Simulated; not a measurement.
# Ni2P2, r2SCAN: a self-consistent calculation at fixed positions

Program: an electronic-structure code (development build), plane waves with its own PAW datasets. The cell is a known structure type with other elements put in, at an estimated volume. It was generated, and needn't be a real material.

## Input

Lengths are in Å, energies in eV and positions fractional. Keys for the starting density, mixing and convergence are left out.

```yaml
crystal:
  lattice:
    - [5.03083382, 2.51541691, 2.51541691]
    - [2.51541691, 5.03083382, 2.51541691]
    - [2.51541691, 2.51541691, 5.03083382]
  atoms:
    - { symbol: Ni, position: [0.0, 0.0, 0.0], spin: 3.0 }
    - { symbol: Ni, position: [0.5, 0.5, 0.5], spin: 3.0 }
    - { symbol: P, position: [0.25, 0.25, 0.25] }
    - { symbol: P, position: [0.75, 0.75, 0.75] }
kpoints:
  mp_grid: { grid: [6, 6, 6], shift: [0.5, 0.5, 0.5] }
magnetization:
  spin_polarized: true
scf:
  occupations: { method: fermi_dirac }
hamiltonian:
  pseudopotentials: { kind: paw }
  xc: r2scan
basis:
  ecutwfc: 500
```

## Result

- Free energy: -13208.3449 eV per cell, -3302.0862 eV per atom (its zero depends on the PAW datasets)
- Energy extrapolated to zero smearing: -13208.3005 eV per cell
- Valence electrons: 46
- k-points at the start of the run: 28
- Spin: collinear, with every site's spin moment under 0.01 μB

Electrons near each atom are the smooth valence density's integral over a sphere (radii in Å: Ni 1.38, P 1.39). The spheres may overlap, only waves up to 11 Å⁻¹ are summed, and the values aren't ionic charges.

| Atom | Electrons |
|---|---|
| Ni 1 | 17.50 |
| Ni 2 | 17.50 |
| P 3 | 4.36 |
| P 4 | 4.36 |

Long-wave Fourier components of the smooth valence density, as the integral over the cell of the density times exp(-iG·r), in electrons:

| h k l | d, Å | Re | Im |
|---|---|---|---|
| 2 2 2 | 2.905 | 23.6 | 0.00 |
| 0 1 1 | 2.905 | 23.6 | 0.00 |
| 1 0 1 | 2.905 | 23.6 | 0.00 |
| 1 1 0 | 2.905 | 23.6 | 0.00 |
| 1 1 2 | 2.515 | 26.7 | 0.00 |
| 1 2 1 | 2.515 | 26.7 | 0.00 |
| 2 1 1 | 2.515 | 26.7 | 0.00 |
| 2 3 3 | 1.779 | 19.0 | 0.00 |
| 3 2 3 | 1.779 | 19.0 | 0.00 |
| 3 3 2 | 1.779 | 19.0 | 0.00 |
| 0 1 -1 | 1.779 | 19.0 | 0.00 |
| 1 0 -1 | 1.779 | 19.0 | 0.00 |
| 1 -1 0 | 1.779 | 19.0 | 0.00 |
| 1 2 3 | 1.517 | 16.3 | 0.00 |

This state isn't known to be the ground state.
